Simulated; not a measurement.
# Sc2, PBE: a self-consistent calculation at fixed positions

Program: an electronic-structure code (development build), plane waves with its own PAW datasets. The cell is strained, with displaced atoms. It was generated, and needn't be a real material.

## Input

Lengths are in Å, energies in eV and positions fractional. Keys for the starting density, mixing and convergence are left out.

```yaml
crystal:
  lattice:
    - [-2.150668, 4.374428, 2.202545]
    - [2.205367, -0.030472, 2.318189]
    - [2.108781, 2.133214, 0.066114]
  atoms:
    - { symbol: Sc, position: [0.005273, 0.992592, 0.987794] }
    - { symbol: Sc, position: [0.496388, 0.501354, 0.999305] }
kpoints:
  mp_grid: { grid: [4, 7, 7], shift: [0.0, 0.5, 0.0] }
magnetization:
  spin_polarized: false
scf:
  occupations: { method: fermi_dirac }
  lower_state_search: "off"
hamiltonian:
  pseudopotentials: { kind: paw }
  xc: pbe
basis:
  ecutwfc: 420
```

## Result

- Free energy: -4271.3156 eV per cell, -2135.6578 eV per atom (its zero depends on the PAW datasets)
- Energy extrapolated to zero smearing: -4271.2640 eV per cell
- Valence electrons: 22
- k-points at the start of the run: 99
- Spin: not polarised

Electrons near each atom are the smooth valence density's integral over a sphere (radii in Å: Sc 1.40). The spheres may overlap, only waves up to 11 Å⁻¹ are summed, and the values aren't ionic charges.

| Atom | Electrons |
|---|---|
| Sc 1 | 9.69 |
| Sc 2 | 9.69 |

Long-wave Fourier components of the smooth valence density, as its integral over the cell times exp(-iG·r), in electrons:

| h k l | d, Å | Re | Im |
|---|---|---|---|
| 1 0 0 | 5.017 | 0.00 | -0.50 |
| 0 1 0 | 2.744 | -0.01 | 0.31 |
| 0 1 1 | 2.612 | -0.04 | 0.70 |
| 1 -1 0 | 2.597 | 11.0 | -0.27 |
| 1 0 1 | 2.580 | 0.00 | 0.08 |
| 1 1 1 | 2.547 | 10.8 | 0.59 |
| 2 0 0 | 2.509 | 10.6 | -0.11 |
| 0 0 1 | 2.448 | 10.4 | 0.42 |
| 1 1 0 | 2.253 | 9.55 | 0.13 |
| 2 0 1 | 2.167 | 9.16 | 0.28 |
| 1 -1 -1 | 2.140 | 8.97 | -0.58 |
| 2 1 1 | 2.036 | 0.00 | 0.09 |
| 2 -1 0 | 2.028 | -0.02 | -0.69 |
| 1 0 -1 | 1.950 | -0.02 | -0.50 |

This state isn't known to be the ground state.
